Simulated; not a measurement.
# O7Zn2P2In3Tm, PBE: a self-consistent calculation at fixed positions

Program: an electronic-structure code (development build), plane waves with its own PAW datasets. The cell is a stack of two films. It was generated, and needn't be a real material.

## Input

Lengths are in Å, energies in eV and positions fractional. Keys for the starting density, mixing and convergence are left out.

```yaml
crystal:
  lattice:
    - [4.521816, -0.005083, -0.018632]
    - [0.387196, 4.879577, -0.004796]
    - [-0.041383, -0.006561, 10.202158]
  atoms:
    - { symbol: O, position: [0.643952, 0.128259, 0.266158] }
    - { symbol: O, position: [0.950501, 0.50401, 0.299972] }
    - { symbol: O, position: [0.257382, 0.184766, 0.063073] }
    - { symbol: O, position: [0.340931, 0.789915, 0.217826] }
    - { symbol: O, position: [0.025881, 0.114825, 0.468609] }
    - { symbol: Zn, position: [0.065379, 0.557258, 0.1016] }
    - { symbol: Zn, position: [0.197816, 0.777853, 0.416036] }
    - { symbol: P, position: [0.818854, 0.311133, 0.378673] }
    - { symbol: P, position: [0.48437, 0.981469, 0.147727] }
    - { symbol: O, position: [0.526003, 0.449785, 0.474234] }
    - { symbol: O, position: [0.75941, 0.845117, 0.057713] }
    - { symbol: In, position: [0.714389, 0.140747, 0.853319] }
    - { symbol: In, position: [0.217296, 0.131971, 0.650568] }
    - { symbol: In, position: [0.716844, 0.633027, 0.642605] }
    - { symbol: Tm, position: [0.219202, 0.629083, 0.860129] }
kpoints:
  mp_grid: { grid: [4, 4, 2], shift: [0.5, 0.0, 0.5] }
magnetization:
  spin_polarized: false
scf:
  occupations: { method: fermi_dirac }
  lower_state_search: "off"
hamiltonian:
  pseudopotentials: { kind: paw }
  xc: pbe
basis:
  ecutwfc: 420
```

## Result

- Free energy: -41824.4148 eV per cell, -2788.2943 eV per atom (its zero depends on the PAW datasets)
- Energy extrapolated to zero smearing: -41824.2118 eV per cell
- Valence electrons: 138
- k-points at the start of the run: 16
- Spin: not polarised

Electrons near each atom are the smooth valence density's integral over a sphere (radii in Å: O 0.95, Zn 1.40, P 1.39, In 1.40, Tm 1.40). The spheres may overlap, only waves up to 11 Å⁻¹ are summed, and the values aren't ionic charges.

| Atom | Electrons |
|---|---|
| O 1 | 5.98 |
| O 2 | 6.05 |
| O 3 | 5.77 |
| O 4 | 6.11 |
| O 5 | 5.94 |
| Zn 6 | 11.63 |
| Zn 7 | 11.51 |
| P 8 | 8.79 |
| P 9 | 9.48 |
| O 10 | 5.71 |
| O 11 | 5.78 |
| In 12 | 11.48 |
| In 13 | 11.58 |
| In 14 | 11.55 |
| Tm 15 | 20.95 |

Long-wave Fourier components of the smooth valence density, as its integral over the cell times exp(-iG·r), in electrons:

| h k l | d, Å | Re | Im |
|---|---|---|---|
| 0 0 1 | 10.202 | 3.56 | 3.51 |
| 0 0 2 | 5.101 | -1.54 | 6.85 |
| 0 1 0 | 4.880 | -8.91 | 13.1 |
| 1 0 0 | 4.508 | 11.0 | -18.6 |
| 0 1 -1 | 4.404 | -4.68 | 9.50 |
| 0 1 1 | 4.400 | -2.14 | 2.74 |
| 1 0 -1 | 4.136 | -0.81 | -1.65 |
| 1 0 1 | 4.111 | 3.95 | -8.31 |
| 0 1 -2 | 3.529 | 4.06 | 5.33 |
| 0 1 2 | 3.524 | -4.58 | -5.85 |
| 1 1 0 | 3.448 | 5.71 | 10.7 |
| 0 0 3 | 3.401 | -12.1 | -4.57 |
| 1 0 -2 | 3.392 | -1.43 | -6.47 |
| 1 0 2 | 3.365 | 12.8 | -2.16 |

This state isn't known to be the ground state.
